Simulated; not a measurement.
# Ba6S6, r2SCAN: a self-consistent calculation at fixed positions

Program: an electronic-structure code (development build), plane waves with its own PAW datasets. The cell is a slab in vacuum. It was generated, and needn't be a real material.

## Input

Lengths are in Å, energies in eV and positions fractional. Keys for the starting density, mixing and convergence are left out.

```yaml
crystal:
  lattice:
    - [6.367633, 0.0, 0.0]
    - [0.100279, -4.519544, 0.0]
    - [0.0, 0.0, 22.445801]
  atoms:
    - { symbol: Ba, position: [0.295153, 0.292623, 0.05465] }
    - { symbol: Ba, position: [0.755157, 0.775359, 0.155202] }
    - { symbol: Ba, position: [0.182849, 0.238014, 0.250775] }
    - { symbol: Ba, position: [0.679375, 0.746946, 0.360151] }
    - { symbol: Ba, position: [0.221953, 0.240521, 0.446055] }
    - { symbol: Ba, position: [0.803584, 0.735493, 0.55719] }
    - { symbol: S, position: [0.7319, 0.126102, 0.055451] }
    - { symbol: S, position: [0.201775, 0.778219, 0.149762] }
    - { symbol: S, position: [0.740135, 0.206128, 0.242691] }
    - { symbol: S, position: [0.212903, 0.64985, 0.334434] }
    - { symbol: S, position: [0.702752, 0.212138, 0.457312] }
    - { symbol: S, position: [0.209431, 0.76661, 0.568658] }
kpoints:
  mp_grid: { grid: [3, 4, 1], shift: [0.5, 0.0, 0.0] }
magnetization:
  spin_polarized: false
scf:
  occupations: { method: gaussian, width: 0.0136 }
  lower_state_search: "off"
hamiltonian:
  pseudopotentials: { kind: paw }
  xc: r2scan
basis:
  ecutwfc: 500
```

## Result

- Free energy: -41244.6152 eV per cell, -3437.0513 eV per atom (its zero depends on the PAW datasets)
- Energy extrapolated to zero smearing: -41244.6152 eV per cell
- Valence electrons: 96
- k-points at the start of the run: 7
- Spin: not polarised

Electrons near each atom are the smooth valence density's integral over a sphere (radii in Å: Ba 1.40, S 1.32). The spheres may overlap, only waves up to 11 Å⁻¹ are summed, and the values aren't ionic charges.

| Atom | Electrons |
|---|---|
| Ba 1 | 7.35 |
| Ba 2 | 7.48 |
| Ba 3 | 7.46 |
| Ba 4 | 7.34 |
| Ba 5 | 7.32 |
| Ba 6 | 7.43 |
| S 7 | 5.32 |
| S 8 | 5.37 |
| S 9 | 5.38 |
| S 10 | 5.41 |
| S 11 | 5.35 |
| S 12 | 5.30 |

Long-wave Fourier components of the smooth valence density, as its integral over the cell times exp(-iG·r), in electrons:

| h k l | d, Å | Re | Im |
|---|---|---|---|
| 0 0 1 | 22.446 | -14.6 | -45.5 |
| 0 0 2 | 11.223 | 9.56 | -11.8 |
| 0 0 3 | 7.482 | -7.80 | -3.96 |
| 1 0 0 | 6.366 | 3.46 | 0.30 |
| 1 0 1 | 6.125 | -3.71 | -1.71 |
| 1 0 -1 | 6.125 | -2.80 | -0.72 |
| 0 0 4 | 5.612 | 0.05 | -11.0 |
| 1 0 2 | 5.537 | -1.14 | -3.31 |
| 1 0 -2 | 5.537 | -4.43 | 5.30 |
| 1 0 3 | 4.848 | -4.94 | 3.72 |
| 1 0 -3 | 4.848 | -4.61 | -12.3 |
| 0 1 0 | 4.519 | 3.60 | 0.84 |
| 0 0 5 | 4.489 | 3.27 | -1.25 |
| 0 1 1 | 4.431 | -1.44 | -9.54 |

This state isn't known to be the ground state.
